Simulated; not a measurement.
# N2Ag2OC3, PBE: a self-consistent calculation at fixed positions

Program: an electronic-structure code (development build), plane waves with its own PAW datasets. The cell is a crystal's, with a point defect. It was generated, and needn't be a real material.

## Input

Lengths are in Å, energies in eV and positions fractional. Keys for the starting density, mixing and convergence are left out.

```yaml
crystal:
  lattice:
    - [5.421259, 0.003133, 0.001394]
    - [0.003648, 6.3176, 0.002625]
    - [0.00087, 0.001407, 3.380156]
  atoms:
    - { symbol: "N", position: [0.785217, 0.251997, 0.220263] }
    - { symbol: "N", position: [0.217939, 0.747248, 0.76268] }
    - { symbol: Ag, position: [0.994374, 0.007477, 0.00804] }
    - { symbol: Ag, position: [0.991297, 0.496993, 0.989437] }
    - { symbol: O, position: [0.383479, 0.256373, 0.435418] }
    - { symbol: C, position: [0.640244, 0.755037, 0.567655] }
    - { symbol: C, position: [0.582817, 0.252191, 0.329494] }
    - { symbol: C, position: [0.422846, 0.749331, 0.673963] }
kpoints:
  mp_grid: { grid: [4, 3, 5], shift: [0.0, 0.0, 0.0] }
magnetization:
  spin_polarized: false
scf:
  occupations: { method: fermi_dirac, width: 0.0286 }
  lower_state_search: "off"
hamiltonian:
  pseudopotentials: { kind: paw }
  xc: pbe
total_charge: 2
basis:
  ecutwfc: 420
```

## Result

- Free energy: -17272.2606 eV per cell, -2159.0326 eV per atom (its zero depends on the PAW datasets)
- Energy extrapolated to zero smearing: -17272.2557 eV per cell
- Valence electrons: 64
- k-points at the start of the run: 31
- Spin: not polarised

Electrons near each atom are the smooth valence density's integral over a sphere (radii in Å: N 1.02, Ag 1.40, O 0.95, C 1.06). The spheres may overlap, only waves up to 11 Å⁻¹ are summed, and the values aren't ionic charges.

| Atom | Electrons |
|---|---|
| N 1 | 5.44 |
| N 2 | 5.25 |
| Ag 3 | 17.75 |
| Ag 4 | 17.76 |
| O 5 | 5.98 |
| C 6 | 3.84 |
| C 7 | 5.92 |
| C 8 | 5.27 |

Long-wave Fourier components of the smooth valence density, as its integral over the cell times exp(-iG·r), in electrons:

| h k l | d, Å | Re | Im |
|---|---|---|---|
| 0 1 0 | 6.318 | -0.32 | -3.29 |
| 1 0 0 | 5.421 | 22.9 | 0.58 |
| 1 1 0 | 4.117 | 4.99 | 0.73 |
| 1 -1 0 | 4.112 | -4.75 | -0.87 |
| 0 0 1 | 3.380 | 19.1 | -0.50 |
| 0 2 0 | 3.159 | 7.52 | -0.20 |
| 0 1 1 | 2.981 | -12.9 | -0.60 |
| 0 1 -1 | 2.979 | 13.1 | 2.11 |
| 1 0 1 | 2.869 | 36.3 | 3.14 |
| 1 0 -1 | 2.868 | 23.9 | 1.86 |
| 1 2 0 | 2.731 | 29.5 | 1.12 |
| 1 -2 0 | 2.728 | 29.7 | 3.15 |
| 2 0 0 | 2.711 | 19.6 | 4.63 |
| 1 1 1 | 2.614 | 6.96 | -3.67 |

This state isn't known to be the ground state.
